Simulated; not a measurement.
# C2S2Fe2O2, a composed functional: a self-consistent calculation at fixed positions

Program: an electronic-structure code (development build), plane waves with its own PAW datasets. The cell is a known structure type with other elements put in, at an estimated volume. It was generated, and needn't be a real material.

## Input

Lengths are in Å, energies in eV and positions fractional. Keys for the starting density, mixing and convergence are left out.

```yaml
crystal:
  lattice:
    - [3.672191, 0.0, 0.0]
    - [0.0, 3.672191, 0.0]
    - [0.0, 0.0, 8.306363]
  atoms:
    - { symbol: C, position: [0.75, 0.25, 0.5] }
    - { symbol: C, position: [0.25, 0.75, 0.5] }
    - { symbol: S, position: [0.25, 0.25, 0.3442] }
    - { symbol: S, position: [0.75, 0.75, 0.6558] }
    - { symbol: Fe, position: [0.25, 0.75, 0.0] }
    - { symbol: Fe, position: [0.75, 0.25, 0.0] }
    - { symbol: O, position: [0.25, 0.25, 0.9256] }
    - { symbol: O, position: [0.75, 0.75, 0.0744] }
kpoints:
  mp_grid: { grid: [5, 5, 2], shift: [0.0, 0.0, 0.5] }
magnetization:
  spin_polarized: false
scf:
  occupations: { method: fermi_dirac, width: 0.0163 }
  lower_state_search: "off"
hamiltonian:
  pseudopotentials: { kind: paw }
  xc:
    exchange: { pbe: { weight: 1.0, kappa: 0.944, mu: 0.245 } }
    correlation: lda
basis:
  ecutwfc: 420
```

## Result

- Free energy: -12546.4527 eV per cell, -1568.3066 eV per atom (its zero depends on the PAW datasets)
- Energy extrapolated to zero smearing: -12546.4438 eV per cell
- Valence electrons: 64
- k-points at the start of the run: 6
- Spin: not polarised

Electrons near each atom are the smooth valence density's integral over a sphere (radii in Å: C 1.06, S 1.32, Fe 1.40, O 0.95). The spheres may overlap, only waves up to 11 Å⁻¹ are summed, and the values aren't ionic charges.

| Atom | Electrons |
|---|---|
| C 1 | 3.27 |
| C 2 | 3.27 |
| S 3 | 5.12 |
| S 4 | 5.12 |
| Fe 5 | 16.32 |
| Fe 6 | 16.32 |
| O 7 | 5.74 |
| O 8 | 5.74 |

Long-wave Fourier components of the smooth valence density, as its integral over the cell times exp(-iG·r), in electrons:

| h k l | d, Å | Re | Im |
|---|---|---|---|
| 0 0 1 | 8.306 | 27.3 | 0.00 |
| 0 0 2 | 4.153 | 35.2 | 0.00 |
| 0 1 1 | 3.359 | -0.69 | 0.00 |
| 0 1 -1 | 3.359 | 0.69 | 0.00 |
| 1 0 1 | 3.359 | -0.69 | 0.00 |
| 1 0 -1 | 3.359 | 0.69 | 0.00 |
| 0 0 3 | 2.769 | 23.3 | 0.00 |
| 0 1 2 | 2.751 | 10.8 | 0.00 |
| 0 1 -2 | 2.751 | -10.8 | 0.00 |
| 1 0 2 | 2.751 | 10.8 | 0.00 |
| 1 0 -2 | 2.751 | -10.8 | 0.00 |
| 1 1 0 | 2.597 | 12.9 | 0.00 |
| 1 -1 0 | 2.597 | -12.9 | 0.00 |
| 1 1 1 | 2.478 | 11.9 | 0.00 |

This state isn't known to be the ground state.
